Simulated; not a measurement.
# GeBr2La2TaF3, r2SCAN: a self-consistent calculation at fixed positions

Program: an electronic-structure code (development build), plane waves with its own PAW datasets. The cell is a stack of two films. It was generated, and needn't be a real material.

## Input

Lengths are in Å, energies in eV and positions fractional. Keys for the starting density, mixing and convergence are left out.

```yaml
crystal:
  lattice:
    - [4.109976, 0.034323, 0.032344]
    - [-1.036802, 3.867472, -0.058439]
    - [0.117697, -0.195687, 15.207278]
  atoms:
    - { symbol: Ge, position: [0.840512, 0.640249, 0.180597] }
    - { symbol: Br, position: [0.231831, 0.369308, 0.420268] }
    - { symbol: Br, position: [0.549306, 0.003639, 0.63226] }
    - { symbol: La, position: [0.188493, 0.321186, 0.07045] }
    - { symbol: La, position: [0.520729, 0.98943, 0.285675] }
    - { symbol: Ta, position: [0.007416, 0.786794, 0.90303] }
    - { symbol: F, position: [0.88776, 0.189108, 0.901756] }
    - { symbol: F, position: [0.936623, 0.702752, 0.78567] }
    - { symbol: F, position: [0.405806, 0.72347, 0.922771] }
kpoints:
  mp_grid: { grid: [5, 5, 2], shift: [0.0, 0.5, 0.5] }
magnetization:
  spin_polarized: false
scf:
  occupations: { method: fermi_dirac, width: 0.0107 }
  lower_state_search: "off"
hamiltonian:
  pseudopotentials: { kind: paw }
  xc: r2scan
basis:
  ecutwfc: 500
```

## Result

- Free energy: -34794.4856 eV per cell, -3866.0540 eV per atom (its zero depends on the PAW datasets)
- Energy extrapolated to zero smearing: -34794.4828 eV per cell
- Valence electrons: 84
- k-points at the start of the run: 25
- Spin: not polarised

Electrons near each atom are the smooth valence density's integral over a sphere (radii in Å: Ge 1.40, Br 1.40, La 1.40, Ta 1.40, F 0.96). The spheres may overlap, only waves up to 11 Å⁻¹ are summed, and the values aren't ionic charges.

| Atom | Electrons |
|---|---|
| Ge 1 | 13.26 |
| Br 2 | 6.07 |
| Br 3 | 5.82 |
| La 4 | 8.32 |
| La 5 | 8.23 |
| Ta 6 | 12.38 |
| F 7 | 6.87 |
| F 8 | 6.75 |
| F 9 | 6.90 |

Long-wave Fourier components of the smooth valence density, as its integral over the cell times exp(-iG·r), in electrons:

| h k l | d, Å | Re | Im |
|---|---|---|---|
| 0 0 1 | 15.202 | 25.9 | -4.17 |
| 0 0 2 | 7.601 | -4.30 | 10.9 |
| 0 0 3 | 5.067 | -9.09 | 16.5 |
| 1 0 0 | 3.979 | 12.7 | 4.41 |
| 0 1 0 | 3.875 | -1.35 | 14.8 |
| 1 0 1 | 3.857 | 16.6 | 8.65 |
| 1 0 -1 | 3.841 | 14.0 | -4.08 |
| 0 0 4 | 3.800 | -14.1 | 15.4 |
| 0 1 -1 | 3.779 | 0.34 | 3.51 |
| 0 1 1 | 3.732 | -9.45 | 16.5 |
| 1 0 2 | 3.537 | 5.08 | -8.81 |
| 1 0 -2 | 3.513 | -6.49 | -19.4 |
| 0 1 -2 | 3.489 | 3.02 | -16.2 |
| 0 1 2 | 3.417 | -4.67 | -5.15 |

This state isn't known to be the ground state.
